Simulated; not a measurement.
# Sn4Zn3Ba2, a composed functional: a self-consistent calculation at fixed positions

Program: an electronic-structure code (development build), plane waves with its own PAW datasets. The cell is a crystal's, with a point defect. It was generated, and needn't be a real material.

## Input

Lengths are in Å, energies in eV and positions fractional. Keys for the starting density, mixing and convergence are left out.

```yaml
crystal:
  lattice:
    - [4.68357, 0.066084, 0.005858]
    - [0.066084, 4.551955, -0.011934]
    - [0.014151, -0.02883, 11.236457]
  atoms:
    - { symbol: Sn, position: [0.993416, 0.504029, 0.868927] }
    - { symbol: Sn, position: [0.5044, 0.001435, 0.13305] }
    - { symbol: Zn, position: [0.006497, 0.499447, 0.609252] }
    - { symbol: Ba, position: [0.990356, 0.507465, 0.24767] }
    - { symbol: Ba, position: [0.501744, 0.986963, 0.754301] }
    - { symbol: Sn, position: [0.014764, 0.994063, 0.499365] }
    - { symbol: Sn, position: [0.493369, 0.502706, 0.498277] }
    - { symbol: Zn, position: [0.994336, 0.998065, 0.997207] }
    - { symbol: Zn, position: [0.49671, 0.494511, 0.000358] }
kpoints:
  mp_grid: { grid: [2, 2, 1], shift: [0, 0, 0] }
magnetization:
  spin_polarized: false
scf:
  occupations: { method: methfessel_paxton, width: 0.012 }
hamiltonian:
  pseudopotentials: { kind: paw }
  xc: { exchange: pbesol, correlation: pbesol, exx: { coeff: 0.295 } }
basis:
  ecutwfc: 420
```

## Result

The hybrid ran on the mesh above. Its free energy and density were then corrected to a 4×4×2 mesh, by adding the change that a PBEsol run showed between the two meshes.

- Free energy: -45590.6876 eV per cell, -5065.6320 eV per atom (its zero depends on the PAW datasets)
- Valence electrons: 112
- k-points at the start of the run: 4
- Spin: not polarised

Electrons near each atom are the smooth valence density's integral over a sphere (radii in Å: Sn 1.40, Zn 1.40, Ba 1.40). The spheres may overlap, only waves up to 11 Å⁻¹ are summed, and the values aren't ionic charges.

| Atom | Electrons |
|---|---|
| Sn 1 | 12.36 |
| Sn 2 | 12.32 |
| Zn 3 | 11.44 |
| Ba 4 | 7.37 |
| Ba 5 | 7.40 |
| Sn 6 | 12.31 |
| Sn 7 | 12.26 |
| Zn 8 | 11.24 |
| Zn 9 | 11.24 |

Long-wave Fourier components of the smooth valence density, as its integral over the cell times exp(-iG·r), in electrons:

| h k l | d, Å | Re | Im |
|---|---|---|---|
| 0 0 1 | 11.236 | 5.98 | 7.23 |
| 0 0 2 | 5.618 | 30.6 | -9.51 |
| 1 0 0 | 4.682 | 10.1 | -0.53 |
| 0 1 0 | 4.551 | -10.0 | 1.27 |
| 1 0 1 | 4.326 | -7.23 | 13.2 |
| 1 0 -1 | 4.318 | -8.06 | -8.48 |
| 0 1 -1 | 4.226 | 8.01 | 9.77 |
| 0 1 1 | 4.210 | 7.13 | -11.0 |
| 0 0 3 | 3.745 | -11.9 | 8.53 |
| 1 0 2 | 3.601 | 1.56 | 7.87 |
| 1 0 -2 | 3.592 | 2.56 | -11.0 |
| 0 1 -2 | 3.545 | -1.67 | 8.60 |
| 0 1 2 | 3.527 | -2.42 | -9.13 |
| 1 1 0 | 3.311 | 0.94 | 0.83 |

This state isn't known to be the ground state.
